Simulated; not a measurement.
# Se3Ta, r2SCAN: a self-consistent calculation at fixed positions

Program: an electronic-structure code (development build), plane waves with its own PAW datasets. The system is an isolated atom, molecule or cluster in a periodic box.

## Input

Lengths are in Å, energies in eV and positions fractional. Keys for the starting density, mixing and convergence are left out.

```yaml
crystal:
  lattice:
    - [11.648901, 0.0, 0.0]
    - [0.0, 11.385887, 0.0]
    - [0.0, 0.0, 12.524406]
  atoms:
    - { symbol: Se, position: [0.60713404, 0.507893477, 0.645437807] }
    - { symbol: Ta, position: [0.495812423, 0.44755027, 0.50104764] }
    - { symbol: Se, position: [0.381210285, 0.609983754, 0.445752868] }
    - { symbol: Se, position: [0.618789715, 0.390016246, 0.354562193] }
kpoints:
  mp_grid: { grid: [1, 1, 1], shift: [0.0, 0.0, 0.0] }
magnetization:
  spin_polarized: true
scf:
  occupations: { method: methfessel_paxton, width: 0.0445 }
hamiltonian:
  pseudopotentials: { kind: paw }
  xc: r2scan
basis:
  ecutwfc: 500
```

## Result

- Free energy: -26377.3230 eV per cell, -6594.3308 eV per atom (its zero depends on the PAW datasets)
- Energy extrapolated to zero smearing: -26377.3230 eV per cell
- Valence electrons: 61
- k-points at the start of the run: 1
- Spin: collinear
- Total spin moment of the cell: about 1.0 μB

Electrons near each atom are the smooth valence density's integral over a sphere (radii in Å: Se 1.40, Ta 1.40). The spheres may overlap, only waves up to 11 Å⁻¹ are summed, and the values aren't ionic charges. The spin moments are the program's own, from other spheres that don't overlap.

| Atom | Electrons | Spin moment, μB |
|---|---|---|
| Se 1 | 14.99 | 0.17 |
| Ta 2 | 11.17 | -0.12 |
| Se 3 | 14.93 | 0.23 |
| Se 4 | 14.89 | 0.26 |

Long-wave Fourier components of the smooth valence density, as its integral over the cell times exp(-iG·r), in electrons:

| h k l | d, Å | Re | Im |
|---|---|---|---|
| 0 0 1 | 12.524 | -46.0 | -5.22 |
| 1 0 0 | 11.649 | -47.1 | 9.54 |
| 0 1 0 | 11.386 | -51.0 | -2.95 |
| 1 0 1 | 8.530 | 33.3 | 0.92 |
| 1 0 -1 | 8.530 | 38.9 | -5.35 |
| 0 1 1 | 8.425 | 33.3 | 1.02 |
| 0 1 -1 | 8.425 | 43.4 | -1.24 |
| 1 1 0 | 8.142 | 52.4 | -6.21 |
| 1 -1 0 | 8.142 | 27.1 | -12.1 |
| 1 1 1 | 6.827 | -32.6 | -5.61 |
| 1 1 -1 | 6.827 | -47.4 | 9.79 |
| 1 -1 1 | 6.827 | -20.6 | 10.8 |
| 1 -1 -1 | 6.827 | -20.8 | -3.65 |
| 0 0 2 | 6.262 | 14.5 | 9.10 |

This state isn't known to be the ground state.
